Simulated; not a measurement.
# La2O6Mn2, r2SCAN +U: a self-consistent calculation at fixed positions

Program: an electronic-structure code (development build), plane waves with its own PAW datasets. The cell is strained, with displaced atoms. It was generated, and needn't be a real material.

## Input

Lengths are in Å, energies in eV and positions fractional. Keys for the starting density, mixing and convergence are left out.

```yaml
crystal:
  lattice:
    - [2.702783, 1.735038, 4.480953]
    - [-2.715612, 1.778513, 4.473334]
    - [0.031236, -3.042822, 4.308411]
  atoms:
    - { symbol: La, position: [0.200312, 0.333354, 0.246956] }
    - { symbol: La, position: [0.794458, 0.766481, 0.748032] }
    - { symbol: O, position: [0.687523, 0.78998, 0.245643] }
    - { symbol: O, position: [0.323489, 0.673757, 0.774948] }
    - { symbol: O, position: [0.778281, 0.247023, 0.734336] }
    - { symbol: O, position: [0.255747, 0.215236, 0.776114] }
    - { symbol: O, position: [0.77149, 0.293259, 0.181572] }
    - { symbol: O, position: [0.193916, 0.813201, 0.275202] }
    - { symbol: Mn, position: [0.961382, 0.002005, 0.994912], spin: 4.5 }
    - { symbol: Mn, position: [0.518449, 0.473997, 0.53243], spin: 4.5 }
kpoints:
  mp_grid: { grid: [4, 4, 4], shift: [0.0, 0.0, 0.0] }
magnetization:
  spin_polarized: true
scf:
  occupations: { method: fermi_dirac }
hamiltonian:
  pseudopotentials: { kind: paw }
  xc: r2scan
  hubbard:
    sites: [{ species: Mn, l: d, u: 5.4, j: 0.59 }]
    projectors: all-electron-ortho-atomic
basis:
  ecutwfc: 500
```

## Result

- Free energy: -23754.6970 eV per cell, -2375.4697 eV per atom (its zero depends on the PAW datasets)
- Energy extrapolated to zero smearing: -23754.6863 eV per cell
- Valence electrons: 88
- k-points at the start of the run: 36
- Spin: collinear
- Total spin moment of the cell: about 8.0 μB

Electrons near each atom are the smooth valence density's integral over a sphere (radii in Å: La 1.40, O 0.95, Mn 1.40). The spheres may overlap, only waves up to 11 Å⁻¹ are summed, and the values aren't ionic charges. The spin moments are the program's own, from other spheres that don't overlap.

| Atom | Electrons | Spin moment, μB |
|---|---|---|
| La 1 | 8.20 | 0.01 |
| La 2 | 8.21 | 0.02 |
| O 3 | 5.78 | 0.02 |
| O 4 | 5.91 | -0.01 |
| O 5 | 5.99 | 0.02 |
| O 6 | 5.71 | -0.01 |
| O 7 | 5.79 | -0.01 |
| O 8 | 5.72 | -0.06 |
| Mn 9 | 15.88 | 3.17 |
| Mn 10 | 15.99 | 3.09 |

Long-wave Fourier components of the smooth valence density, as the integral over the cell of the density times exp(-iG·r), in electrons:

| h k l | d, Å | Re | Im |
|---|---|---|---|
| 0 1 0 | 4.516 | -1.70 | -2.15 |
| 1 0 0 | 4.469 | 2.45 | 4.72 |
| 1 1 1 | 4.413 | -2.11 | 5.21 |
| 0 0 1 | 4.406 | 3.04 | 3.18 |
| 1 1 0 | 4.018 | 22.0 | 2.02 |
| 1 0 1 | 3.802 | 20.0 | -1.82 |
| 0 1 1 | 3.757 | 22.2 | -2.40 |
| 0 1 -1 | 2.771 | 15.3 | 1.61 |
| 1 2 1 | 2.757 | 15.9 | -4.96 |
| 2 1 1 | 2.752 | 15.4 | -4.31 |
| 1 0 -1 | 2.732 | 17.4 | 5.36 |
| 1 -1 0 | 2.709 | 17.6 | 3.95 |
| 1 1 2 | 2.637 | 16.3 | -1.31 |
| 1 2 0 | 2.412 | -4.61 | -0.56 |

This state isn't known to be the ground state.
